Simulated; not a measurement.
# LaBi2Sn4I, PBE: a self-consistent calculation at fixed positions

Program: an electronic-structure code (development build), plane waves with its own PAW datasets. The cell is a known structure type with other elements put in, at an estimated volume. It was generated, and needn't be a real material.

## Input

Lengths are in Å, energies in eV and positions fractional. Keys for the starting density, mixing and convergence are left out.

```yaml
crystal:
  lattice:
    - [4.55969, 0.0, 0.0]
    - [0.0, 4.55969, 0.0]
    - [0.0, 0.0, 11.004339]
  atoms:
    - { symbol: La, position: [0.0, 0.0, 0.0] }
    - { symbol: Bi, position: [0.5, 0.5, 0.7344] }
    - { symbol: Bi, position: [0.5, 0.5, 0.2656] }
    - { symbol: Sn, position: [0.5, 0.0, 0.847] }
    - { symbol: Sn, position: [0.0, 0.5, 0.847] }
    - { symbol: Sn, position: [0.5, 0.0, 0.153] }
    - { symbol: Sn, position: [0.0, 0.5, 0.153] }
    - { symbol: I, position: [0.0, 0.0, 0.5] }
kpoints:
  mp_grid: { grid: [4, 4, 2], shift: [0.0, 0.0, 0.0] }
magnetization:
  spin_polarized: false
scf:
  occupations: { method: fermi_dirac }
  lower_state_search: "off"
hamiltonian:
  pseudopotentials: { kind: paw }
  xc: pbe
basis:
  ecutwfc: 420
```

## Result

- Free energy: -62642.7679 eV per cell, -7830.3460 eV per atom (its zero depends on the PAW datasets)
- Energy extrapolated to zero smearing: -62642.7104 eV per cell
- Valence electrons: 114
- k-points at the start of the run: 12
- Spin: not polarised

Electrons near each atom are the smooth valence density's integral over a sphere (radii in Å: La 1.40, Bi 1.40, Sn 1.40, I 1.40). The spheres may overlap, only waves up to 11 Å⁻¹ are summed, and the values aren't ionic charges.

| Atom | Electrons |
|---|---|
| La 1 | 8.85 |
| Bi 2 | 13.20 |
| Bi 3 | 13.20 |
| Sn 4 | 12.69 |
| Sn 5 | 12.69 |
| Sn 6 | 12.69 |
| Sn 7 | 12.69 |
| I 8 | 15.04 |

Long-wave Fourier components of the smooth valence density, as its integral over the cell times exp(-iG·r), in electrons:

| h k l | d, Å | Re | Im |
|---|---|---|---|
| 0 0 1 | 11.004 | 21.4 | 0.00 |
| 0 0 2 | 5.502 | -17.0 | 0.00 |
| 0 1 0 | 4.560 | -1.59 | 0.00 |
| 1 0 0 | 4.560 | -1.59 | 0.00 |
| 0 1 1 | 4.212 | -4.35 | 0.00 |
| 0 1 -1 | 4.212 | -4.35 | 0.00 |
| 1 0 1 | 4.212 | -4.35 | 0.00 |
| 1 0 -1 | 4.212 | -4.35 | 0.00 |
| 0 0 3 | 3.668 | -37.7 | 0.00 |
| 0 1 2 | 3.511 | 34.6 | 0.00 |
| 0 1 -2 | 3.511 | 34.6 | 0.00 |
| 1 0 2 | 3.511 | 34.6 | 0.00 |
| 1 0 -2 | 3.511 | 34.6 | 0.00 |
| 1 1 0 | 3.224 | -2.42 | 0.00 |

This state isn't known to be the ground state.
